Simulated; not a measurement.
# K2PtS2, Hartree-Fock: a self-consistent calculation at fixed positions

Program: an electronic-structure code (development build), plane waves with its own PAW datasets. The cell is strained, with displaced atoms. It was generated, and needn't be a real material.

## Input

Lengths are in Å, energies in eV and positions fractional. Keys for the starting density, mixing and convergence are left out.

```yaml
crystal:
  lattice:
    - [-0.141208, 0.032854, 3.565494]
    - [4.597642, -3.374565, 1.566072]
    - [4.887905, 3.571832, -1.934628]
  atoms:
    - { symbol: K, position: [0.454731, 0.689218, 0.6866] }
    - { symbol: K, position: [0.571362, 0.288526, 0.314018] }
    - { symbol: Pt, position: [0.977505, 0.011558, 0.965524] }
    - { symbol: S, position: [0.699733, 0.775458, 0.237226] }
    - { symbol: S, position: [0.32249, 0.211209, 0.814611] }
kpoints:
  mp_grid: { grid: [4, 2, 2], shift: [0, 0, 0] }
magnetization:
  spin_polarized: false
scf:
  occupations: { method: fermi_dirac }
hamiltonian:
  pseudopotentials: { kind: paw }
  xc: hf
basis:
  ecutwfc: 420
```

## Result

The hybrid ran on the mesh above. Its free energy and density were then corrected to a 6×3×3 mesh, by adding the change that a PBE run showed between the two meshes.

- Free energy: -17215.1662 eV per cell, -3443.0332 eV per atom (its zero depends on the PAW datasets)
- Valence electrons: 48
- k-points at the start of the run: 12
- Spin: not polarised

Electrons near each atom are the smooth valence density's integral over a sphere (radii in Å: K 1.40, Pt 1.40, S 1.32). The spheres may overlap, only waves up to 11 Å⁻¹ are summed, and the values aren't ionic charges.

| Atom | Electrons |
|---|---|
| K 1 | 7.86 |
| K 2 | 7.86 |
| Pt 3 | 17.37 |
| S 4 | 5.45 |
| S 5 | 5.90 |

Long-wave Fourier components of the smooth valence density, as the integral over the cell of the density times exp(-iG·r), in electrons:

| h k l | d, Å | Re | Im |
|---|---|---|---|
| 0 0 1 | 5.732 | 11.7 | 2.91 |
| 0 1 0 | 5.500 | 12.7 | -1.30 |
| 0 1 1 | 4.728 | 13.0 | 0.32 |
| 0 1 -1 | 3.487 | 17.0 | -3.94 |
| 1 0 -1 | 3.419 | 5.86 | -1.61 |
| 1 1 0 | 3.246 | 12.3 | 0.94 |
| 1 0 0 | 3.196 | -0.65 | 2.60 |
| 1 1 -1 | 3.142 | 0.96 | -1.61 |
| 0 1 2 | 2.920 | 19.8 | 3.88 |
| 0 0 2 | 2.866 | -1.47 | 5.77 |
| 0 2 1 | 2.827 | 18.9 | 1.71 |
| 0 2 0 | 2.750 | -1.70 | -2.84 |
| 1 0 -2 | 2.732 | 17.6 | -3.60 |
| 1 -1 -1 | 2.713 | 17.1 | -1.45 |

This state isn't known to be the ground state.
